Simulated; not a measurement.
# Zn3Sb2, r2SCAN: a self-consistent calculation at fixed positions

Program: an electronic-structure code (development build), plane waves with its own PAW datasets. The cell is a known structure type with other elements put in, at an estimated volume. It was generated, and needn't be a real material.

## Input

Lengths are in Å, energies in eV and positions fractional. Keys for the starting density, mixing and convergence are left out.

```yaml
crystal:
  lattice:
    - [2.278516, 3.946502, 0.0]
    - [-2.278516, 3.946502, 0.0]
    - [0.0, 0.0, 7.203759]
  atoms:
    - { symbol: Zn, position: [0.0, 0.0, 0.0] }
    - { symbol: Sb, position: [0.3333, 0.3334, 0.235] }
    - { symbol: Sb, position: [0.6667, 0.6666, 0.765] }
    - { symbol: Zn, position: [0.3333, 0.3334, 0.63] }
    - { symbol: Zn, position: [0.6667, 0.6666, 0.37] }
kpoints:
  mp_grid: { grid: [5, 5, 3], shift: [0.0, 0.0, 0.0] }
magnetization:
  spin_polarized: false
scf:
  occupations: { method: fermi_dirac }
  lower_state_search: "off"
hamiltonian:
  pseudopotentials: { kind: paw }
  xc: r2scan
basis:
  ecutwfc: 500
```

## Result

- Free energy: -22974.5752 eV per cell, -4594.9150 eV per atom (its zero depends on the PAW datasets)
- Energy extrapolated to zero smearing: -22974.5371 eV per cell
- Valence electrons: 66
- k-points at the start of the run: 24
- Spin: not polarised

Electrons near each atom are the smooth valence density's integral over a sphere (radii in Å: Zn 1.40, Sb 1.40). The spheres may overlap, only waves up to 11 Å⁻¹ are summed, and the values aren't ionic charges.

| Atom | Electrons |
|---|---|
| Zn 1 | 10.81 |
| Sb 2 | 13.10 |
| Sb 3 | 13.10 |
| Zn 4 | 11.03 |
| Zn 5 | 11.03 |

Long-wave Fourier components of the smooth valence density, as the integral over the cell of the density times exp(-iG·r), in electrons:

| h k l | d, Å | Re | Im |
|---|---|---|---|
| 0 0 1 | 7.204 | -1.57 | 0.00 |
| 0 1 0 | 3.946 | -10.8 | 0.00 |
| 1 1 0 | 3.946 | -10.8 | 0.00 |
| 1 0 0 | 3.946 | -10.8 | 0.00 |
| 0 0 2 | 3.602 | -12.0 | 0.00 |
| 0 1 1 | 3.461 | 8.60 | 0.00 |
| 0 1 -1 | 3.461 | 19.9 | 0.00 |
| 1 1 1 | 3.461 | 19.9 | 0.00 |
| 1 1 -1 | 3.461 | 8.59 | 0.00 |
| 1 0 1 | 3.461 | 8.59 | 0.00 |
| 1 0 -1 | 3.461 | 19.9 | 0.00 |
| 0 1 2 | 2.660 | 0.04 | 0.00 |
| 0 1 -2 | 2.660 | 32.2 | 0.00 |
| 1 0 2 | 2.660 | 0.02 | 0.00 |

This state isn't known to be the ground state.
